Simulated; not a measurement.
# Cl6ZrTe4, PBE +U: a self-consistent calculation at fixed positions

Program: an electronic-structure code (development build), plane waves with its own PAW datasets. The cell is a known structure type with other elements put in, at an estimated volume. It was generated, and needn't be a real material.

## Input

Lengths are in Å, energies in eV and positions fractional. Keys for the starting density, mixing and convergence are left out.

```yaml
crystal:
  lattice:
    - [6.807993, 0.0, 0.0]
    - [0.629378, 6.836357, 0.0]
    - [1.954204, 2.020927, 7.401292]
  atoms:
    - { symbol: Cl, position: [0.1227, 0.6477, 0.1084] }
    - { symbol: Cl, position: [0.8773, 0.3523, 0.8916] }
    - { symbol: Zr, position: [0.0, 0.0, 0.0] }
    - { symbol: Cl, position: [0.2157, 0.0229, 0.6954] }
    - { symbol: Cl, position: [0.7843, 0.9771, 0.3046] }
    - { symbol: Cl, position: [0.27, 0.127, 0.0884] }
    - { symbol: Cl, position: [0.73, 0.873, 0.9116] }
    - { symbol: Te, position: [0.50408, 0.4202, 0.28775] }
    - { symbol: Te, position: [0.49592, 0.5798, 0.71225] }
    - { symbol: Te, position: [0.27738, 0.68076, 0.45809] }
    - { symbol: Te, position: [0.72262, 0.31924, 0.54191] }
kpoints:
  mp_grid: { grid: [3, 3, 3], shift: [0.0, 0.0, 0.0] }
magnetization:
  spin_polarized: false
scf:
  occupations: { method: cold, width: 0.277 }
  lower_state_search: "off"
hamiltonian:
  pseudopotentials: { kind: paw }
  xc: pbe
  hubbard:
    projectors: all-electron-ortho-atomic
    sites: [{ species: Zr, l: d, u_eff: 5.19 }]
basis:
  ecutwfc: 420
```

## Result

- Free energy: -38586.5721 eV per cell, -3507.8702 eV per atom (its zero depends on the PAW datasets)
- Energy extrapolated to zero smearing: -38586.5721 eV per cell
- Valence electrons: 118
- k-points at the start of the run: 14
- Spin: not polarised

Electrons near each atom are the smooth valence density's integral over a sphere (radii in Å: Cl 1.28, Zr 1.40, Te 1.40). The spheres may overlap, only waves up to 11 Å⁻¹ are summed, and the values aren't ionic charges.

| Atom | Electrons |
|---|---|
| Cl 1 | 6.25 |
| Cl 2 | 6.25 |
| Zr 3 | 9.89 |
| Cl 4 | 6.25 |
| Cl 5 | 6.25 |
| Cl 6 | 6.26 |
| Cl 7 | 6.26 |
| Te 8 | 13.99 |
| Te 9 | 13.99 |
| Te 10 | 13.99 |
| Te 11 | 13.99 |

Eigenvalues of the Hubbard occupation matrices (for one spin):

- Zr 3 4d: 0.14 0.15 0.15 0.32 0.34

Long-wave Fourier components of the smooth valence density, as the integral over the cell of the density times exp(-iG·r), in electrons:

| h k l | d, Å | Re | Im |
|---|---|---|---|
| 0 0 1 | 7.401 | -7.86 | 0.00 |
| 1 0 0 | 6.595 | -13.0 | 0.00 |
| 0 1 0 | 6.595 | -13.0 | 0.00 |
| 0 1 1 | 5.730 | 20.3 | 0.00 |
| 1 0 1 | 5.611 | 17.6 | 0.00 |
| 1 1 1 | 4.833 | -0.53 | 0.00 |
| 1 1 0 | 4.723 | 47.8 | 0.00 |
| 1 -1 0 | 4.606 | 9.28 | 0.00 |
| 1 0 -1 | 4.440 | 27.7 | 0.00 |
| 0 1 -1 | 4.384 | 23.5 | 0.00 |
| 1 -1 -1 | 3.950 | 21.4 | 0.00 |
| 1 -1 1 | 3.872 | 12.8 | 0.00 |
| 0 0 2 | 3.701 | 5.45 | 0.00 |
| 0 1 2 | 3.666 | 6.03 | 0.00 |

This state isn't known to be the ground state.
